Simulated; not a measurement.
# Lu2Ti2O8, RPBE: a self-consistent calculation at fixed positions

Program: an electronic-structure code (development build), plane waves with its own PAW datasets. The cell is a known structure type with other elements put in, at an estimated volume. It was generated, and needn't be a real material.

## Input

Lengths are in Å, energies in eV and positions fractional. Keys for the starting density, mixing and convergence are left out.

```yaml
crystal:
  lattice:
    - [-3.5499694, 3.5499694, 3.15377125]
    - [3.5499694, -3.5499694, 3.15377125]
    - [3.5499694, 3.5499694, -3.15377125]
  atoms:
    - { symbol: Lu, position: [0.875, 0.125, 0.75] }
    - { symbol: Lu, position: [0.125, 0.875, 0.25] }
    - { symbol: Ti, position: [0.625, 0.375, 0.25], spin: 1.0 }
    - { symbol: Ti, position: [0.375, 0.625, 0.75], spin: 1.0 }
    - { symbol: O, position: [0.6418, 0.205, 0.4368] }
    - { symbol: O, position: [0.205, 0.2682, 0.5632] }
    - { symbol: O, position: [0.2682, 0.205, 0.0632] }
    - { symbol: O, position: [0.205, 0.6418, 0.9368] }
    - { symbol: O, position: [0.3582, 0.795, 0.5632] }
    - { symbol: O, position: [0.795, 0.3582, 0.0632] }
    - { symbol: O, position: [0.7318, 0.795, 0.9368] }
    - { symbol: O, position: [0.795, 0.7318, 0.4368] }
kpoints:
  mp_grid: { grid: [4, 4, 4], shift: [0.5, 0.5, 0.5] }
magnetization:
  spin_polarized: true
scf:
  occupations: { method: fermi_dirac }
hamiltonian:
  pseudopotentials: { kind: paw }
  xc: rpbe
basis:
  ecutwfc: 420
```

## Result

- Free energy: -39063.0056 eV per cell, -3255.2505 eV per atom (its zero depends on the PAW datasets)
- Energy extrapolated to zero smearing: -39062.8743 eV per cell
- Valence electrons: 122
- k-points at the start of the run: 11
- Spin: collinear
- Total spin moment of the cell: about -1.8 μB

Electrons near each atom are the smooth valence density's integral over a sphere (radii in Å: Lu 1.40, Ti 1.40, O 0.95). The spheres may overlap, only waves up to 11 Å⁻¹ are summed, and the values aren't ionic charges. The spin moments are the program's own, from other spheres that don't overlap.

| Atom | Electrons | Spin moment, μB |
|---|---|---|
| Lu 1 | 22.86 | -0.02 |
| Lu 2 | 22.86 | -0.02 |
| Ti 3 | 13.98 | 0.03 |
| Ti 4 | 13.98 | 0.03 |
| O 5 | 5.76 | -0.18 |
| O 6 | 5.76 | -0.18 |
| O 7 | 5.76 | -0.18 |
| O 8 | 5.76 | -0.18 |
| O 9 | 5.76 | -0.18 |
| O 10 | 5.76 | -0.18 |
| O 11 | 5.76 | -0.18 |
| O 12 | 5.76 | -0.18 |

Long-wave Fourier components of the smooth valence density, as its integral over the cell times exp(-iG·r), in electrons:

| h k l | d, Å | Re | Im |
|---|---|---|---|
| 0 1 0 | 4.715 | 14.1 | 0.00 |
| 0 1 -1 | 4.715 | -14.1 | 0.00 |
| 1 0 0 | 4.715 | 14.1 | 0.00 |
| 1 0 -1 | 4.715 | 14.1 | 0.00 |
| 1 -1 1 | 3.550 | -59.5 | 0.00 |
| 1 -1 -1 | 3.550 | 59.5 | 0.00 |
| 2 -1 0 | 2.836 | -3.77 | 0.00 |
| 0 1 1 | 2.836 | 3.77 | 0.00 |
| 0 1 -2 | 2.836 | -3.77 | 0.00 |
| 1 0 1 | 2.836 | -3.77 | 0.00 |
| 1 0 -2 | 2.836 | -3.77 | 0.00 |
| 1 -2 0 | 2.836 | -3.77 | 0.00 |
| 1 -2 1 | 2.836 | -3.77 | 0.00 |
| 2 -1 -1 | 2.836 | 3.77 | 0.00 |

This state isn't known to be the ground state.
